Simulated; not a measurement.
# Cr2O2Br2, r2SCAN: a self-consistent calculation at fixed positions

Program: an electronic-structure code (development build), plane waves with its own PAW datasets. The cell is strained, with displaced atoms. It was generated, and needn't be a real material.

## Input

Lengths are in Å, energies in eV and positions fractional. Keys for the starting density, mixing and convergence are left out.

```yaml
crystal:
  lattice:
    - [3.881774, -0.000916, -0.029508]
    - [-0.000766, 3.216286, -0.021566]
    - [-0.06386, -0.055783, 8.557333]
  atoms:
    - { symbol: Cr, position: [0.25885, 0.259218, 0.099862] }
    - { symbol: Cr, position: [0.753478, 0.755744, 0.89921] }
    - { symbol: O, position: [0.256812, 0.751706, 0.962761] }
    - { symbol: O, position: [0.769938, 0.267783, 0.030929] }
    - { symbol: Br, position: [0.239321, 0.757258, 0.324064] }
    - { symbol: Br, position: [0.763031, 0.259026, 0.682391] }
kpoints:
  mp_grid: { grid: [5, 6, 2], shift: [0.5, 0.5, 0.5] }
magnetization:
  spin_polarized: true
scf:
  occupations: { method: fermi_dirac }
hamiltonian:
  pseudopotentials: { kind: paw }
  xc: r2scan
basis:
  ecutwfc: 500
```

## Result

- Free energy: -13493.5607 eV per cell, -2248.9268 eV per atom (its zero depends on the PAW datasets)
- Energy extrapolated to zero smearing: -13493.5605 eV per cell
- Valence electrons: 54
- k-points at the start of the run: 30
- Spin: collinear
- Total spin moment of the cell: about 6.0 μB

Electrons near each atom are the smooth valence density's integral over a sphere (radii in Å: Cr 1.40, O 0.95, Br 1.40). The spheres may overlap, only waves up to 11 Å⁻¹ are summed, and the values aren't ionic charges. The spin moments are the program's own, from other spheres that don't overlap.

| Atom | Electrons | Spin moment, μB |
|---|---|---|
| Cr 1 | 13.67 | 2.46 |
| Cr 2 | 13.81 | 2.41 |
| O 3 | 5.79 | 0.01 |
| O 4 | 5.80 | 0.01 |
| Br 5 | 6.16 | 0.00 |
| Br 6 | 6.19 | 0.00 |

Long-wave Fourier components of the smooth valence density, as its integral over the cell times exp(-iG·r), in electrons:

| h k l | d, Å | Re | Im |
|---|---|---|---|
| 0 0 1 | 8.556 | 27.0 | 0.40 |
| 0 0 2 | 4.278 | 10.4 | 0.67 |
| 1 0 0 | 3.881 | 0.67 | -0.02 |
| 1 0 -1 | 3.555 | 16.5 | -0.22 |
| 1 0 1 | 3.515 | -16.5 | 0.46 |
| 0 1 0 | 3.216 | -0.73 | 0.04 |
| 0 1 -1 | 3.024 | 6.97 | -0.49 |
| 0 1 1 | 2.997 | -8.20 | 0.22 |
| 1 0 -2 | 2.896 | 9.59 | -0.49 |
| 1 0 2 | 2.853 | -9.64 | 0.21 |
| 0 0 3 | 2.852 | 6.36 | 0.06 |
| 0 1 -2 | 2.587 | 22.1 | -1.18 |
| 0 1 2 | 2.554 | -22.6 | 1.01 |
| 1 -1 0 | 2.477 | 4.79 | 0.16 |

This state isn't known to be the ground state.
